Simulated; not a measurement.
# Au4Pb2As4, a composed functional: a self-consistent calculation at fixed positions

Program: an electronic-structure code (development build), plane waves with its own PAW datasets. The cell is a known structure type with other elements put in, at an estimated volume, with no exact symmetry. It was generated, and needn't be a real material.

## Input

Lengths are in Å, energies in eV and positions fractional. Keys for the starting density, mixing and convergence are left out.

```yaml
crystal:
  lattice:
    - [3.14823088, -0.0134656, -0.02782626]
    - [1.59777124, -5.63804354, -0.05382959]
    - [0.09645409, -0.07875786, -10.95349343]
  atoms:
    - { symbol: Au, position: [0.240945, 0.551933, 0.751778] }
    - { symbol: Au, position: [0.769053, 0.456151, 0.243981] }
    - { symbol: Au, position: [0.99482, 0.003, 0.995821] }
    - { symbol: Au, position: [0.006785, 0.990354, 0.502963] }
    - { symbol: Pb, position: [0.468576, 0.047045, 0.753846] }
    - { symbol: Pb, position: [0.510202, 0.953257, 0.251464] }
    - { symbol: As, position: [0.200223, 0.609924, 0.95348] }
    - { symbol: As, position: [0.779384, 0.414462, 0.458842] }
    - { symbol: As, position: [0.781715, 0.39679, 0.047766] }
    - { symbol: As, position: [0.217613, 0.592801, 0.537837] }
kpoints:
  mp_grid: { grid: [6, 3, 2], shift: [0.5, 0.5, 0.5] }
magnetization:
  spin_polarized: false
scf:
  occupations: { method: fermi_dirac }
  lower_state_search: "off"
hamiltonian:
  pseudopotentials: { kind: paw }
  xc: { exchange: { rpw86: 0.65, rpbe: 0.35 }, correlation: vwn5 }
basis:
  ecutwfc: 420
```

## Result

- Free energy: -96985.4776 eV per cell, -9698.5478 eV per atom (its zero depends on the PAW datasets)
- Energy extrapolated to zero smearing: -96985.4262 eV per cell
- Valence electrons: 164
- k-points at the start of the run: 18
- Spin: not polarised

Electrons near each atom are the smooth valence density's integral over a sphere (radii in Å: Au 1.40, Pb 1.40, As 1.40). The spheres may overlap, only waves up to 11 Å⁻¹ are summed, and the values aren't ionic charges.

| Atom | Electrons |
|---|---|
| Au 1 | 18.23 |
| Au 2 | 18.28 |
| Au 3 | 18.22 |
| Au 4 | 18.13 |
| Pb 5 | 12.09 |
| Pb 6 | 12.08 |
| As 7 | 15.12 |
| As 8 | 15.27 |
| As 9 | 15.17 |
| As 10 | 15.42 |

Long-wave Fourier components of the smooth valence density, as its integral over the cell times exp(-iG·r), in electrons:

| h k l | d, Å | Re | Im |
|---|---|---|---|
| 0 0 1 | 10.951 | 0.73 | 0.43 |
| 0 1 0 | 5.631 | -19.6 | 2.40 |
| 0 0 2 | 5.476 | 22.0 | 0.44 |
| 0 1 1 | 5.037 | -9.76 | -0.17 |
| 0 1 -1 | 4.979 | 12.2 | -2.94 |
| 0 1 2 | 3.954 | 2.44 | 2.17 |
| 0 1 -2 | 3.898 | 7.26 | -0.52 |
| 0 0 3 | 3.651 | -4.77 | 1.08 |
| 0 1 3 | 3.083 | -10.6 | 1.73 |
| 0 1 -3 | 3.043 | 18.4 | -3.08 |
| 1 1 0 | 3.038 | 29.3 | -0.69 |
| 1 0 0 | 3.025 | 19.9 | -0.85 |
| 1 1 1 | 2.943 | -34.2 | 1.42 |
| 1 0 1 | 2.926 | 36.2 | 1.62 |

This state isn't known to be the ground state.
